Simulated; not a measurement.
# Te2Fe2O6, PBE: a self-consistent calculation at fixed positions

Program: an electronic-structure code (development build), plane waves with its own PAW datasets. The cell is a known structure type with other elements put in, at an estimated volume. It was generated, and needn't be a real material.

## Input

Lengths are in Å, energies in eV and positions fractional. Keys for the starting density, mixing and convergence are left out.

```yaml
crystal:
  lattice:
    - [3.433826, 0.0, 0.0]
    - [-1.716913, 2.973785, 0.0]
    - [0.0, 0.0, 12.565926]
  atoms:
    - { symbol: Te, position: [0.0, 0.0, 0.0] }
    - { symbol: Te, position: [0.0, 0.0, 0.5] }
    - { symbol: Fe, position: [0.66667, 0.33333, 0.25] }
    - { symbol: Fe, position: [0.33333, 0.66667, 0.75] }
    - { symbol: O, position: [0.66667, 0.33333, 0.085] }
    - { symbol: O, position: [0.33333, 0.66667, 0.585] }
    - { symbol: O, position: [0.66667, 0.33333, 0.415] }
    - { symbol: O, position: [0.33333, 0.66667, 0.915] }
    - { symbol: O, position: [0.0, 0.0, 0.25] }
    - { symbol: O, position: [0.0, 0.0, 0.75] }
kpoints:
  mp_grid: { grid: [6, 6, 2], shift: [0.0, 0.0, 0.0] }
magnetization:
  spin_polarized: false
scf:
  occupations: { method: fermi_dirac }
  lower_state_search: "off"
hamiltonian:
  pseudopotentials: { kind: paw }
  xc: pbe
basis:
  ecutwfc: 420
```

## Result

- Free energy: -26316.0733 eV per cell, -2631.6073 eV per atom (its zero depends on the PAW datasets)
- Energy extrapolated to zero smearing: -26315.8925 eV per cell
- Valence electrons: 100
- k-points at the start of the run: 14
- Spin: not polarised

Electrons near each atom are the smooth valence density's integral over a sphere (radii in Å: Te 1.40, Fe 1.40, O 0.95). The spheres may overlap, only waves up to 11 Å⁻¹ are summed, and the values aren't ionic charges.

| Atom | Electrons |
|---|---|
| Te 1 | 13.98 |
| Te 2 | 13.98 |
| Fe 3 | 15.84 |
| Fe 4 | 15.84 |
| O 5 | 5.63 |
| O 6 | 5.63 |
| O 7 | 5.63 |
| O 8 | 5.63 |
| O 9 | 5.58 |
| O 10 | 5.58 |

Long-wave Fourier components of the smooth valence density, as its integral over the cell times exp(-iG·r), in electrons:

| h k l | d, Å | Re | Im |
|---|---|---|---|
| 0 0 2 | 6.283 | -2.33 | 0.00 |
| 0 0 4 | 3.142 | 41.6 | 0.00 |
| 0 1 0 | 2.974 | 7.21 | 0.00 |
| 1 0 0 | 2.974 | 7.21 | 0.00 |
| 1 -1 0 | 2.974 | 7.21 | 0.00 |
| 0 1 1 | 2.894 | -26.9 | 0.00 |
| 0 1 -1 | 2.894 | 26.9 | 0.00 |
| 1 0 1 | 2.894 | 26.9 | 0.00 |
| 1 0 -1 | 2.894 | -26.9 | 0.00 |
| 1 -1 1 | 2.894 | -26.9 | 0.00 |
| 1 -1 -1 | 2.894 | 26.9 | 0.00 |
| 0 1 2 | 2.688 | 15.3 | 0.00 |
| 0 1 -2 | 2.688 | 15.3 | 0.00 |
| 1 0 2 | 2.688 | 15.3 | 0.00 |

This state isn't known to be the ground state.
